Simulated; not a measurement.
# Cd4Mg4, r2SCAN: a self-consistent calculation at fixed positions

Program: an electronic-structure code (development build), plane waves with its own PAW datasets. The cell is strained, with displaced atoms. It was generated, and needn't be a real material.

## Input

Lengths are in Å, energies in eV and positions fractional. Keys for the starting density, mixing and convergence are left out.

```yaml
crystal:
  lattice:
    - [5.020486, 3.125031, 0.169851]
    - [-5.072173, 3.205196, -0.107239]
    - [0.146072, 0.051192, 5.303244]
  atoms:
    - { symbol: Cd, position: [0.627032, 0.374619, 0.176107] }
    - { symbol: Cd, position: [0.123672, 0.8689, 0.177832] }
    - { symbol: Cd, position: [0.874797, 0.124632, 0.820247] }
    - { symbol: Cd, position: [0.373027, 0.620999, 0.82091] }
    - { symbol: Mg, position: [0.375728, 0.124148, 0.684133] }
    - { symbol: Mg, position: [0.864269, 0.617591, 0.677798] }
    - { symbol: Mg, position: [0.131218, 0.376037, 0.320712] }
    - { symbol: Mg, position: [0.617475, 0.862372, 0.296666] }
kpoints:
  mp_grid: { grid: [4, 4, 4], shift: [0.0, 0.0, 0.0] }
magnetization:
  spin_polarized: false
scf:
  occupations: { method: fermi_dirac }
  lower_state_search: "off"
hamiltonian:
  pseudopotentials: { kind: paw }
  xc: r2scan
basis:
  ecutwfc: 500
```

## Result

- Free energy: -40779.1455 eV per cell, -5097.3932 eV per atom (its zero depends on the PAW datasets)
- Energy extrapolated to zero smearing: -40779.1030 eV per cell
- Valence electrons: 120
- k-points at the start of the run: 36
- Spin: not polarised

Electrons near each atom are the smooth valence density's integral over a sphere (radii in Å: Cd 1.40, Mg 1.40). The spheres may overlap, only waves up to 11 Å⁻¹ are summed, and the values aren't ionic charges.

| Atom | Electrons |
|---|---|
| Cd 1 | 18.80 |
| Cd 2 | 18.79 |
| Cd 3 | 18.79 |
| Cd 4 | 18.80 |
| Mg 5 | 8.86 |
| Mg 6 | 8.86 |
| Mg 7 | 8.86 |
| Mg 8 | 8.87 |

Long-wave Fourier components of the smooth valence density, as the integral over the cell of the density times exp(-iG·r), in electrons:

| h k l | d, Å | Re | Im |
|---|---|---|---|
| 0 1 0 | 5.401 | -1.53 | 0.40 |
| 1 0 0 | 5.319 | -0.59 | 0.02 |
| 0 0 1 | 5.296 | 16.8 | -0.16 |
| 1 -1 0 | 5.040 | 0.12 | 0.00 |
| 1 0 1 | 3.843 | -0.79 | 0.85 |
| 0 1 -1 | 3.805 | -0.89 | 0.37 |
| 0 1 1 | 3.759 | 2.48 | 0.70 |
| 1 -1 1 | 3.756 | -27.1 | 0.95 |
| 1 0 -1 | 3.670 | -0.46 | 0.53 |
| 1 -1 -1 | 3.554 | 25.4 | 0.11 |
| 1 1 0 | 3.164 | 27.0 | -0.33 |
| 1 -2 0 | 2.989 | -0.34 | -0.22 |
| 2 -1 0 | 2.947 | 0.96 | 0.02 |
| 1 1 1 | 2.741 | 32.6 | 1.34 |

This state isn't known to be the ground state.
